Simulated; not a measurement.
# Hg2Cl8PdRb2, BLYP: a self-consistent calculation at fixed positions

Program: an electronic-structure code (development build), plane waves with its own PAW datasets. The cell is disordered. It was generated, and needn't be a real material.

## Input

Lengths are in Å, energies in eV and positions fractional. Keys for the starting density, mixing and convergence are left out.

```yaml
crystal:
  lattice:
    - [8.31595, 0.569001, -1.816203]
    - [-6.1e-05, 6.060171, 2.207367]
    - [0.474999, -0.098738, 7.083892]
  atoms:
    - { symbol: Hg, position: [0.236137, 0.192029, 0.571508] }
    - { symbol: Hg, position: [0.14907, 0.667876, 0.584368] }
    - { symbol: Cl, position: [0.474722, 0.307187, 0.251453] }
    - { symbol: Cl, position: [0.434752, 0.2165, 0.917285] }
    - { symbol: Cl, position: [0.860475, 0.483899, 0.158408] }
    - { symbol: Cl, position: [0.639428, 0.273629, 0.635415] }
    - { symbol: Cl, position: [0.926597, 0.74995, 0.81279] }
    - { symbol: Cl, position: [0.925812, 0.353226, 0.552006] }
    - { symbol: Pd, position: [0.141065, 0.380805, 0.023524] }
    - { symbol: Rb, position: [0.77643, 0.939002, 0.309925] }
    - { symbol: Rb, position: [0.530478, 0.746449, 0.839894] }
    - { symbol: Cl, position: [0.423333, 0.581703, 0.432758] }
    - { symbol: Cl, position: [0.291833, 0.973931, 0.281709] }
kpoints:
  mp_grid: { grid: [2, 3, 3], shift: [0.5, 0.5, 0.5] }
magnetization:
  spin_polarized: false
scf:
  occupations: { method: fermi_dirac }
  lower_state_search: "off"
hamiltonian:
  pseudopotentials: { kind: paw }
  xc: blyp
basis:
  ecutwfc: 420
```

## Result

- Free energy: -49908.4951 eV per cell, -3839.1150 eV per atom (its zero depends on the PAW datasets)
- Energy extrapolated to zero smearing: -49908.3533 eV per cell
- Valence electrons: 132
- k-points at the start of the run: 9
- Spin: not polarised

Electrons near each atom are the smooth valence density's integral over a sphere (radii in Å: Hg 1.40, Cl 1.28, Pd 1.40, Rb 1.40). The spheres may overlap, only waves up to 11 Å⁻¹ are summed, and the values aren't ionic charges.

| Atom | Electrons |
|---|---|
| Hg 1 | 18.44 |
| Hg 2 | 18.45 |
| Cl 3 | 6.14 |
| Cl 4 | 6.11 |
| Cl 5 | 6.12 |
| Cl 6 | 6.11 |
| Cl 7 | 6.11 |
| Cl 8 | 6.09 |
| Pd 9 | 16.84 |
| Rb 10 | 7.43 |
| Rb 11 | 7.45 |
| Cl 12 | 6.14 |
| Cl 13 | 6.12 |

Long-wave Fourier components of the smooth valence density, as its integral over the cell times exp(-iG·r), in electrons:

| h k l | d, Å | Re | Im |
|---|---|---|---|
| 1 0 0 | 8.430 | 8.87 | -34.5 |
| 0 0 1 | 6.628 | -19.8 | 9.44 |
| 0 1 0 | 6.087 | -18.3 | -15.1 |
| 1 0 -1 | 5.648 | -11.0 | 8.31 |
| 0 1 1 | 5.474 | -12.8 | -7.51 |
| 1 1 0 | 5.034 | -24.6 | 11.9 |
| 1 0 1 | 4.861 | 6.14 | 17.2 |
| 1 -1 0 | 4.841 | -0.37 | -0.62 |
| 1 -1 -1 | 4.791 | 1.26 | 13.9 |
| 1 1 1 | 4.414 | -22.4 | -3.67 |
| 2 0 0 | 4.215 | -12.1 | -12.1 |
| 0 1 -1 | 3.888 | -1.15 | -0.97 |
| 2 0 -1 | 3.833 | 2.63 | -2.48 |
| 1 1 -1 | 3.698 | -12.9 | -1.13 |

This state isn't known to be the ground state.
